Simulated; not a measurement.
# C4O8Rb4, PBEsol: a self-consistent calculation at fixed positions

Program: an electronic-structure code (development build), plane waves with its own PAW datasets. The cell matches entry 4313231 of the Crystallography Open Database, at 0.969 times its volume per atom.

## Input

Lengths are in Å, energies in eV and positions fractional. Keys for the starting density, mixing and convergence are left out.

```yaml
crystal:
  lattice:
    - [11.16999615, 0.0, 0.0]
    - [0.0, 6.22896174, 0.0]
    - [0.0, 0.0, 3.58424438]
  atoms:
    - { symbol: C, position: [0.44022, 0.0632, 0.0] }
    - { symbol: C, position: [0.55978, 0.9368, 0.0] }
    - { symbol: C, position: [0.94022, 0.4368, 0.0] }
    - { symbol: C, position: [0.05978, 0.5632, 0.0] }
    - { symbol: O, position: [0.45168, 0.2584, 0.0] }
    - { symbol: O, position: [0.54832, 0.7416, 0.0] }
    - { symbol: O, position: [0.95168, 0.2416, 0.0] }
    - { symbol: O, position: [0.04832, 0.7584, 0.0] }
    - { symbol: O, position: [0.34863, 0.97059, 0.0] }
    - { symbol: O, position: [0.65137, 0.02941, 0.0] }
    - { symbol: O, position: [0.84863, 0.52941, 0.0] }
    - { symbol: O, position: [0.15137, 0.47059, 0.0] }
    - { symbol: Rb, position: [0.3472, 0.59303, 0.5] }
    - { symbol: Rb, position: [0.6528, 0.40697, 0.5] }
    - { symbol: Rb, position: [0.8472, 0.90697, 0.5] }
    - { symbol: Rb, position: [0.1528, 0.09303, 0.5] }
kpoints:
  mp_grid: { grid: [2, 3, 5], shift: [0.0, 0.0, 0.5] }
magnetization:
  spin_polarized: false
scf:
  occupations: { method: methfessel_paxton, width: 0.0412 }
  lower_state_search: "off"
hamiltonian:
  pseudopotentials: { kind: paw }
  xc: pbesol
basis:
  ecutwfc: 420
```

## Result

- Free energy: -18345.0587 eV per cell, -1146.5662 eV per atom (its zero depends on the PAW datasets)
- Energy extrapolated to zero smearing: -18345.0587 eV per cell
- Valence electrons: 100
- k-points at the start of the run: 12
- Spin: not polarised

Electrons near each atom are the smooth valence density's integral over a sphere (radii in Å: C 1.06, O 0.95, Rb 1.40). The spheres may overlap, only waves up to 11 Å⁻¹ are summed, and the values aren't ionic charges.

| Atom | Electrons |
|---|---|
| C 1 | 6.19 |
| C 2 | 6.19 |
| C 3 | 6.19 |
| C 4 | 6.19 |
| O 5 | 6.01 |
| O 6 | 6.01 |
| O 7 | 6.01 |
| O 8 | 6.01 |
| O 9 | 6.10 |
| O 10 | 6.10 |
| O 11 | 6.10 |
| O 12 | 6.10 |
| Rb 13 | 7.47 |
| Rb 14 | 7.47 |
| Rb 15 | 7.47 |
| Rb 16 | 7.47 |

Long-wave Fourier components of the smooth valence density, as its integral over the cell times exp(-iG·r), in electrons:

| h k l | d, Å | Re | Im |
|---|---|---|---|
| 2 0 0 | 5.585 | 11.1 | 0.00 |
| 1 1 0 | 5.440 | -9.41 | 0.00 |
| 1 -1 0 | 5.440 | -9.41 | 0.00 |
| 2 1 0 | 4.158 | -0.91 | 0.00 |
| 2 -1 0 | 4.158 | 0.91 | 0.00 |
| 0 0 1 | 3.584 | 29.8 | 0.00 |
| 3 1 0 | 3.196 | 0.02 | 0.00 |
| 3 -1 0 | 3.196 | 0.02 | 0.00 |
| 0 2 0 | 3.115 | 11.7 | 0.00 |
| 2 0 1 | 3.017 | 21.0 | 0.00 |
| 2 0 -1 | 3.017 | 21.0 | 0.00 |
| 1 2 0 | 3.000 | -8.76 | 0.00 |
| 1 -2 0 | 3.000 | 8.76 | 0.00 |
| 1 1 1 | 2.993 | -24.6 | 0.00 |

This state isn't known to be the ground state.
